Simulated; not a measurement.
# La2Cu2Si2, PBEsol with spin-orbit coupling: a self-consistent calculation at fixed positions

Program: an electronic-structure code (development build), plane waves with its own PAW datasets. The cell is a crystal's, with a point defect. It was generated, and needn't be a real material.

## Input

Lengths are in Å, energies in eV and positions fractional. Keys for the starting density, mixing and convergence are left out.

```yaml
crystal:
  lattice:
    - [4.173587, 0.005992, 0.080842]
    - [-2.081604, 3.530709, 0.002579]
    - [0.154558, 0.094928, 8.228828]
  atoms:
    - { symbol: La, position: [0.047347, 0.007309, 0.019398] }
    - { symbol: La, position: [0.01348, 0.998132, 0.485113] }
    - { symbol: Cu, position: [0.358697, 0.639599, 0.245595] }
    - { symbol: Si, position: [0.67117, 0.324817, 0.746879] }
    - { symbol: Si, position: [0.317598, 0.634113, 0.753354] }
    - { symbol: Cu, position: [0.66285, 0.353388, 0.218625] }
kpoints:
  mp_grid: { grid: [5, 5, 3], shift: [0.5, 0.5, 0.5] }
magnetization:
  noncollinear: true
  spin_orbit: true
scf:
  occupations: { method: fermi_dirac, width: 0.0103 }
hamiltonian:
  pseudopotentials: { kind: paw_fr }
  xc: pbesol
basis:
  ecutwfc: 420
```

## Result

- Free energy: -26756.1947 eV per cell, -4459.3658 eV per atom (its zero depends on the PAW datasets)
- Energy extrapolated to zero smearing: -26756.1938 eV per cell
- Valence electrons: 68
- k-points at the start of the run: 38
- Spin: spinor wavefunctions, with every site's spin moment under 0.01 μB

Electrons near each atom are the smooth valence density's integral over a sphere (radii in Å: La 1.40, Cu 1.40, Si 1.40). The spheres may overlap, only waves up to 11 Å⁻¹ are summed, and the values aren't ionic charges.

| Atom | Electrons |
|---|---|
| La 1 | 8.31 |
| La 2 | 8.26 |
| Cu 3 | 18.85 |
| Si 4 | 3.50 |
| Si 5 | 3.52 |
| Cu 6 | 18.88 |

Long-wave Fourier components of the smooth valence density, as the integral over the cell of the density times exp(-iG·r), in electrons:

| h k l | d, Å | Re | Im |
|---|---|---|---|
| 0 0 1 | 8.223 | 4.08 | -31.3 |
| 0 0 2 | 4.111 | -23.4 | -7.55 |
| 1 0 0 | 3.596 | -9.25 | -0.84 |
| 1 -1 0 | 3.589 | -0.02 | -0.89 |
| 0 1 0 | 3.533 | -11.0 | -0.85 |
| 1 0 1 | 3.350 | -1.23 | 16.3 |
| 1 -1 1 | 3.314 | -0.57 | 2.93 |
| 0 1 1 | 3.274 | -2.08 | 13.9 |
| 1 -1 -1 | 3.264 | -1.98 | -9.00 |
| 1 0 -1 | 3.241 | -2.76 | -13.9 |
| 0 1 -1 | 3.219 | -2.04 | -18.3 |
| 1 0 2 | 2.769 | 26.6 | 1.72 |
| 0 0 3 | 2.741 | -9.01 | 21.9 |
| 1 -1 2 | 2.732 | 10.1 | -0.93 |

This state isn't known to be the ground state.
